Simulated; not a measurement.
# Mg2Ti2O6, PBE: a self-consistent calculation at fixed positions

Program: an electronic-structure code (development build), plane waves with its own PAW datasets. The cell is strained, with displaced atoms. It was generated, and needn't be a real material.

## Input

Lengths are in Å, energies in eV and positions fractional. Keys for the starting density, mixing and convergence are left out.

```yaml
crystal:
  lattice:
    - [5.063747, -0.052082, -0.021501]
    - [-2.576978, 4.372444, 0.093742]
    - [-2.566615, 1.562678, 4.641012]
  atoms:
    - { symbol: Mg, position: [0.365458, 0.666098, 0.071005] }
    - { symbol: Mg, position: [0.64151, 0.360677, 0.945854] }
    - { symbol: Ti, position: [0.146438, 0.850062, 0.428395] }
    - { symbol: Ti, position: [0.869756, 0.138956, 0.554098] }
    - { symbol: O, position: [0.55187, 0.742287, 0.759048] }
    - { symbol: O, position: [0.202511, 0.023471, 0.742977] }
    - { symbol: O, position: [0.944559, 0.4322, 0.748418] }
    - { symbol: O, position: [0.419851, 0.2082, 0.271531] }
    - { symbol: O, position: [0.766625, 0.942577, 0.270589] }
    - { symbol: O, position: [0.052367, 0.569637, 0.26285] }
kpoints:
  mp_grid: { grid: [4, 5, 4], shift: [0.5, 0.5, 0.0] }
magnetization:
  spin_polarized: false
scf:
  occupations: { method: fermi_dirac }
  lower_state_search: "off"
hamiltonian:
  pseudopotentials: { kind: paw }
  xc: pbe
basis:
  ecutwfc: 420
```

## Result

- Free energy: -12265.2494 eV per cell, -1226.5249 eV per atom (its zero depends on the PAW datasets)
- Energy extrapolated to zero smearing: -12265.2494 eV per cell
- Valence electrons: 80
- k-points at the start of the run: 40
- Spin: not polarised

Electrons near each atom are the smooth valence density's integral over a sphere (radii in Å: Mg 1.40, Ti 1.40, O 0.95). The spheres may overlap, only waves up to 11 Å⁻¹ are summed, and the values aren't ionic charges.

| Atom | Electrons |
|---|---|
| Mg 1 | 9.75 |
| Mg 2 | 9.76 |
| Ti 3 | 12.52 |
| Ti 4 | 12.10 |
| O 5 | 5.77 |
| O 6 | 5.82 |
| O 7 | 5.71 |
| O 8 | 5.84 |
| O 9 | 5.81 |
| O 10 | 5.83 |

Long-wave Fourier components of the smooth valence density, as the integral over the cell of the density times exp(-iG·r), in electrons:

| h k l | d, Å | Re | Im |
|---|---|---|---|
| 0 0 1 | 4.600 | -3.59 | -1.54 |
| 1 -1 -1 | 4.236 | 1.85 | -2.42 |
| 1 0 0 | 4.151 | 3.40 | -0.84 |
| 0 1 0 | 4.099 | 3.24 | 2.49 |
| 0 1 1 | 3.740 | -11.5 | -0.72 |
| 1 -1 0 | 3.675 | -9.78 | -0.29 |
| 1 0 -1 | 3.651 | -12.2 | -0.06 |
| 1 -1 -2 | 2.753 | -19.8 | 0.32 |
| 1 0 1 | 2.716 | -22.0 | 1.40 |
| 0 1 -1 | 2.653 | -20.6 | 2.19 |
| 1 -2 -1 | 2.536 | 12.4 | 0.94 |
| 2 -1 -1 | 2.531 | 13.6 | -2.52 |
| 1 1 0 | 2.492 | 15.3 | -2.67 |
| 0 1 2 | 2.371 | -0.55 | -1.27 |

This state isn't known to be the ground state.
